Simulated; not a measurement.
# Mn, r2SCAN: a self-consistent calculation at fixed positions

Program: an electronic-structure code (development build), plane waves with its own PAW datasets. The system is an isolated atom, molecule or cluster in a periodic box.

## Input

Lengths are in Å, energies in eV and positions fractional. Keys for the starting density, mixing and convergence are left out.

```yaml
crystal:
  lattice:
    - [7.11405, 0.0, 0.0]
    - [0.0, 7.11405, 0.0]
    - [0.0, 0.0, 7.11405]
  atoms:
    - { symbol: Mn, position: [0.5, 0.5, 0.5], spin: 5.0 }
kpoints:
  mp_grid: { grid: [1, 1, 1], shift: [0.0, 0.0, 0.0] }
magnetization:
  spin_polarized: true
scf:
  occupations: { method: cold, width: 0.0358 }
hamiltonian:
  pseudopotentials: { kind: paw }
  xc: r2scan
basis:
  ecutwfc: 500
```

## Result

- Free energy: -3900.9884 eV per cell, -3900.9884 eV per atom (its zero depends on the PAW datasets)
- Energy extrapolated to zero smearing: -3900.9884 eV per cell
- Valence electrons: 15
- k-points at the start of the run: 1
- Spin: collinear
- Total spin moment of the cell: about 5.0 μB

Electrons near each atom are the smooth valence density's integral over a sphere (radii in Å: Mn 1.40). The spheres may overlap, only waves up to 11 Å⁻¹ are summed, and the values aren't ionic charges. The spin moments are the program's own, from other spheres that don't overlap.

| Atom | Electrons | Spin moment, μB |
|---|---|---|
| Mn 1 | 13.49 | 5.06 |

Long-wave Fourier components of the smooth valence density, as its integral over the cell times exp(-iG·r), in electrons:

| h k l | d, Å | Re | Im |
|---|---|---|---|
| 0 0 1 | 7.114 | -13.7 | 0.00 |
| 0 1 0 | 7.114 | -13.7 | 0.00 |
| 1 0 0 | 7.114 | -13.7 | 0.00 |
| 0 1 1 | 5.030 | 12.7 | 0.00 |
| 0 1 -1 | 5.030 | 12.7 | 0.00 |
| 1 0 1 | 5.030 | 12.7 | 0.00 |
| 1 0 -1 | 5.030 | 12.7 | 0.00 |
| 1 1 0 | 5.030 | 12.7 | 0.00 |
| 1 -1 0 | 5.030 | 12.7 | 0.00 |
| 1 1 1 | 4.107 | -11.8 | 0.00 |
| 1 1 -1 | 4.107 | -11.8 | 0.00 |
| 1 -1 1 | 4.107 | -11.8 | 0.00 |
| 1 -1 -1 | 4.107 | -11.8 | 0.00 |
| 0 0 2 | 3.557 | 11.2 | 0.00 |

This state isn't known to be the ground state.
